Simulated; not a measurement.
# Se4As4Nd4, PBE: a self-consistent calculation at fixed positions

Program: an electronic-structure code (development build), plane waves with its own PAW datasets. The cell is strained, with displaced atoms. It was generated, and needn't be a real material.

## Input

Lengths are in Å, energies in eV and positions fractional. Keys for the starting density, mixing and convergence are left out.

```yaml
crystal:
  lattice:
    - [3.926885, -0.013324, -0.035492]
    - [-0.013325, 4.062593, -0.146697]
    - [-0.155174, -0.641298, 18.114775]
  atoms:
    - { symbol: Se, position: [0.293517, 0.740103, 0.160723] }
    - { symbol: Se, position: [0.192067, 0.678154, 0.67224] }
    - { symbol: Se, position: [0.80911, 0.166667, 0.811003] }
    - { symbol: Se, position: [0.785624, 0.264766, 0.310373] }
    - { symbol: As, position: [0.209553, 0.292204, 0.018325] }
    - { symbol: As, position: [0.297314, 0.286824, 0.506507] }
    - { symbol: As, position: [0.798821, 0.703879, 0.023954] }
    - { symbol: As, position: [0.737833, 0.77766, 0.498879] }
    - { symbol: Nd, position: [0.289506, 0.75709, 0.369214] }
    - { symbol: Nd, position: [0.278405, 0.670204, 0.870034] }
    - { symbol: Nd, position: [0.775643, 0.202865, 0.643758] }
    - { symbol: Nd, position: [0.75471, 0.222932, 0.144245] }
kpoints:
  mp_grid: { grid: [5, 5, 1], shift: [0.0, 0.0, 0.5] }
magnetization:
  spin_polarized: false
scf:
  occupations: { method: fermi_dirac }
  lower_state_search: "off"
hamiltonian:
  pseudopotentials: { kind: paw }
  xc: pbe
basis:
  ecutwfc: 420
```

## Result

- Free energy: -70633.6577 eV per cell, -5886.1381 eV per atom (its zero depends on the PAW datasets)
- Energy extrapolated to zero smearing: -70632.4784 eV per cell
- Valence electrons: 180
- k-points at the start of the run: 13
- Spin: not polarised

Electrons near each atom are the smooth valence density's integral over a sphere (radii in Å: Se 1.40, As 1.40, Nd 1.40). The spheres may overlap, only waves up to 11 Å⁻¹ are summed, and the values aren't ionic charges.

| Atom | Electrons |
|---|---|
| Se 1 | 15.18 |
| Se 2 | 15.21 |
| Se 3 | 15.09 |
| Se 4 | 15.07 |
| As 5 | 14.11 |
| As 6 | 13.95 |
| As 7 | 14.11 |
| As 8 | 14.00 |
| Nd 9 | 11.51 |
| Nd 10 | 11.46 |
| Nd 11 | 11.66 |
| Nd 12 | 11.67 |

Long-wave Fourier components of the smooth valence density, as its integral over the cell times exp(-iG·r), in electrons:

| h k l | d, Å | Re | Im |
|---|---|---|---|
| 0 0 1 | 18.078 | 0.81 | -2.95 |
| 0 0 2 | 9.039 | 11.0 | -13.1 |
| 0 0 3 | 6.026 | -2.03 | -11.8 |
| 0 0 4 | 4.519 | -2.62 | -11.7 |
| 0 1 0 | 4.055 | -8.03 | -0.23 |
| 0 1 -1 | 4.018 | -5.14 | -0.21 |
| 1 0 0 | 3.926 | 8.67 | 0.90 |
| 0 1 1 | 3.897 | -3.83 | 1.74 |
| 1 0 -1 | 3.851 | 5.34 | -10.6 |
| 1 0 1 | 3.823 | 8.78 | 7.00 |
| 0 1 -2 | 3.803 | -12.3 | 4.62 |
| 1 0 -2 | 3.625 | 0.75 | -5.95 |
| 0 0 5 | 3.615 | -8.44 | -9.75 |
| 0 1 2 | 3.605 | -2.14 | 10.8 |

This state isn't known to be the ground state.
